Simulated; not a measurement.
# ZrGe, PBE0 with spin-orbit coupling: a self-consistent calculation at fixed positions

Program: an electronic-structure code (development build), plane waves with its own PAW datasets. The cell is a known structure type with other elements put in, at an estimated volume. It was generated, and needn't be a real material.

## Input

Lengths are in Å, energies in eV and positions fractional. Keys for the starting density, mixing and convergence are left out.

```yaml
crystal:
  lattice:
    - [0.0, 2.527717, 2.527717]
    - [2.527717, 0.0, 2.527717]
    - [2.527717, 2.527717, 0.0]
  atoms:
    - { symbol: Zr, position: [0.0, 0.0, 0.0] }
    - { symbol: Ge, position: [0.5, 0.5, 0.5] }
kpoints:
  mp_grid: { grid: [4, 4, 4], shift: [0, 0, 0] }
magnetization:
  noncollinear: true
  spin_orbit: true
scf:
  occupations: { method: fermi_dirac }
hamiltonian:
  pseudopotentials: { kind: paw_fr }
  xc: pbe0
basis:
  ecutwfc: 420
```

## Result

The hybrid ran on the mesh above. Its free energy and density were then corrected to a 6×6×6 mesh, by adding the change that a PBE run showed between the two meshes.

- Free energy: -8480.7765 eV per cell, -4240.3883 eV per atom (its zero depends on the PAW datasets)
- Valence electrons: 26
- k-points at the start of the run: 8
- Spin: spinor wavefunctions, with every site's spin moment under 0.01 μB

Electrons near each atom are the smooth valence density's integral over a sphere (radii in Å: Zr 1.40, Ge 1.40). The spheres may overlap, only waves up to 11 Å⁻¹ are summed, and the values aren't ionic charges.

| Atom | Electrons |
|---|---|
| Zr 1 | 10.51 |
| Ge 2 | 13.76 |

Long-wave Fourier components of the smooth valence density, as its integral over the cell times exp(-iG·r), in electrons:

| h k l | d, Å | Re | Im |
|---|---|---|---|
| 0 0 1 | 2.919 | -3.85 | 0.00 |
| 0 1 0 | 2.919 | -3.85 | 0.00 |
| 1 0 0 | 2.919 | -3.85 | 0.00 |
| 1 1 1 | 2.919 | -3.85 | 0.00 |
| 0 1 1 | 2.528 | 13.4 | 0.00 |
| 1 0 1 | 2.528 | 13.4 | 0.00 |
| 1 1 0 | 2.528 | 13.4 | 0.00 |
| 0 1 -1 | 1.787 | 9.04 | 0.00 |
| 1 0 -1 | 1.787 | 9.04 | 0.00 |
| 1 1 2 | 1.787 | 9.04 | 0.00 |
| 1 -1 0 | 1.787 | 9.04 | 0.00 |
| 1 2 1 | 1.787 | 9.04 | 0.00 |
| 2 1 1 | 1.787 | 9.04 | 0.00 |
| 0 1 2 | 1.524 | -4.14 | 0.00 |

This state isn't known to be the ground state.
